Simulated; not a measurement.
# SbNaF5, BLYP: a self-consistent calculation at fixed positions

Program: an electronic-structure code (development build), plane waves with its own PAW datasets. The cell is a crystal's, with a point defect. It was generated, and needn't be a real material.

## Input

Lengths are in Å, energies in eV and positions fractional. Keys for the starting density, mixing and convergence are left out.

```yaml
crystal:
  lattice:
    - [-0.000197, 4.142004, 4.141982]
    - [4.142147, -0.000201, 4.141986]
    - [4.141984, 4.141845, -3.9e-05]
  atoms:
    - { symbol: Sb, position: [0.001286, 0.016071, 0.998784] }
    - { symbol: Na, position: [0.490186, 0.502253, 0.518231] }
    - { symbol: F, position: [0.775021, 0.224489, 0.236107] }
    - { symbol: F, position: [0.210516, 0.784116, 0.218379] }
    - { symbol: F, position: [0.220231, 0.774322, 0.780841] }
    - { symbol: F, position: [0.228332, 0.237112, 0.765997] }
    - { symbol: F, position: [0.771728, 0.765654, 0.233281] }
kpoints:
  mp_grid: { grid: [4, 4, 4], shift: [0.0, 0.0, 0.0] }
magnetization:
  spin_polarized: false
scf:
  occupations: { method: fermi_dirac }
  lower_state_search: "off"
hamiltonian:
  pseudopotentials: { kind: paw }
  xc: blyp
basis:
  ecutwfc: 420
```

## Result

- Free energy: -12046.2320 eV per cell, -1720.8903 eV per atom (its zero depends on the PAW datasets)
- Energy extrapolated to zero smearing: -12046.1772 eV per cell
- Valence electrons: 59
- k-points at the start of the run: 36
- Spin: not polarised

Electrons near each atom are the smooth valence density's integral over a sphere (radii in Å: Sb 1.40, Na 1.40, F 0.96). The spheres may overlap, only waves up to 11 Å⁻¹ are summed, and the values aren't ionic charges.

| Atom | Electrons |
|---|---|
| Sb 1 | 14.38 |
| Na 2 | 8.35 |
| F 3 | 6.77 |
| F 4 | 6.83 |
| F 5 | 6.75 |
| F 6 | 6.77 |
| F 7 | 6.71 |

Long-wave Fourier components of the smooth valence density, as its integral over the cell times exp(-iG·r), in electrons:

| h k l | d, Å | Re | Im |
|---|---|---|---|
| 0 1 0 | 4.783 | 8.20 | 5.31 |
| 1 0 0 | 4.783 | 9.29 | -6.72 |
| 0 0 1 | 4.783 | 8.17 | -5.46 |
| 1 1 1 | 4.783 | 8.37 | -6.88 |
| 0 1 1 | 4.142 | 24.6 | -1.51 |
| 1 0 1 | 4.142 | 37.3 | -3.38 |
| 1 1 0 | 4.142 | 24.4 | -0.24 |
| 1 -1 0 | 2.929 | 10.8 | -1.04 |
| 1 0 -1 | 2.929 | -0.37 | 0.62 |
| 1 2 1 | 2.929 | -0.64 | -1.68 |
| 0 1 -1 | 2.929 | 10.2 | 2.54 |
| 2 1 1 | 2.929 | 10.6 | -3.51 |
| 1 1 2 | 2.929 | 10.5 | -3.29 |
| 1 -1 -1 | 2.498 | -0.21 | -5.47 |

This state isn't known to be the ground state.
